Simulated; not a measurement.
# Rh3NdB, PBE: a self-consistent calculation at fixed positions

Program: an electronic-structure code (development build), plane waves with its own PAW datasets. The cell matches entry 1511263 of the Crystallography Open Database, at 1.038 times its volume per atom.

## Input

Lengths are in Å, energies in eV and positions fractional. Keys for the starting density, mixing and convergence are left out.

```yaml
crystal:
  lattice:
    - [4.26261579, 0.0, 0.0]
    - [0.0, 4.26261579, 0.0]
    - [0.0, 0.0, 4.26261579]
  atoms:
    - { symbol: Rh, position: [0.0, 0.5, 0.5] }
    - { symbol: Rh, position: [0.5, 0.0, 0.5] }
    - { symbol: Rh, position: [0.5, 0.5, 0.0] }
    - { symbol: Nd, position: [0.0, 0.0, 0.0] }
    - { symbol: B, position: [0.5, 0.5, 0.5] }
kpoints:
  mp_grid: { grid: [4, 4, 4], shift: [0.5, 0.5, 0.5] }
magnetization:
  spin_polarized: true
scf:
  occupations: { method: fermi_dirac }
hamiltonian:
  pseudopotentials: { kind: paw }
  xc: pbe
basis:
  ecutwfc: 420
```

## Result

- Free energy: -26698.9268 eV per cell, -5339.7854 eV per atom (its zero depends on the PAW datasets)
- Energy extrapolated to zero smearing: -26698.8500 eV per cell
- Valence electrons: 68
- k-points at the start of the run: 32 (the crystal's symmetry wasn't imposed)
- Spin: collinear
- Total spin moment of the cell: about 2.8 μB

Electrons near each atom are the smooth valence density's integral over a sphere (radii in Å: Rh 1.40, Nd 1.40, B 1.15). The spheres may overlap, only waves up to 11 Å⁻¹ are summed, and the values aren't ionic charges. The spin moments are the program's own, from other spheres that don't overlap.

| Atom | Electrons | Spin moment, μB |
|---|---|---|
| Rh 1 | 16.39 | -0.09 |
| Rh 2 | 16.39 | -0.09 |
| Rh 3 | 16.39 | -0.09 |
| Nd 4 | 11.63 | 2.97 |
| B 5 | 3.26 | 0.00 |

Long-wave Fourier components of the smooth valence density, as its integral over the cell times exp(-iG·r), in electrons:

| h k l | d, Å | Re | Im |
|---|---|---|---|
| 0 0 1 | 4.263 | -6.10 | 0.00 |
| 0 1 0 | 4.263 | -6.10 | 0.00 |
| 1 0 0 | 4.263 | -6.10 | 0.00 |
| 0 1 1 | 3.014 | -2.85 | 0.00 |
| 0 1 -1 | 3.014 | -2.85 | 0.00 |
| 1 0 1 | 3.014 | -2.85 | 0.00 |
| 1 0 -1 | 3.014 | -2.85 | 0.00 |
| 1 1 0 | 3.014 | -2.85 | 0.00 |
| 1 -1 0 | 3.014 | -2.85 | 0.00 |
| 1 1 1 | 2.461 | 30.3 | 0.00 |
| 1 1 -1 | 2.461 | 30.3 | 0.00 |
| 1 -1 1 | 2.461 | 30.3 | 0.00 |
| 1 -1 -1 | 2.461 | 30.3 | 0.00 |
| 0 0 2 | 2.131 | 26.2 | 0.00 |

This state isn't known to be the ground state. An open f shell has many self-consistent states, and a run often ends in a higher one.
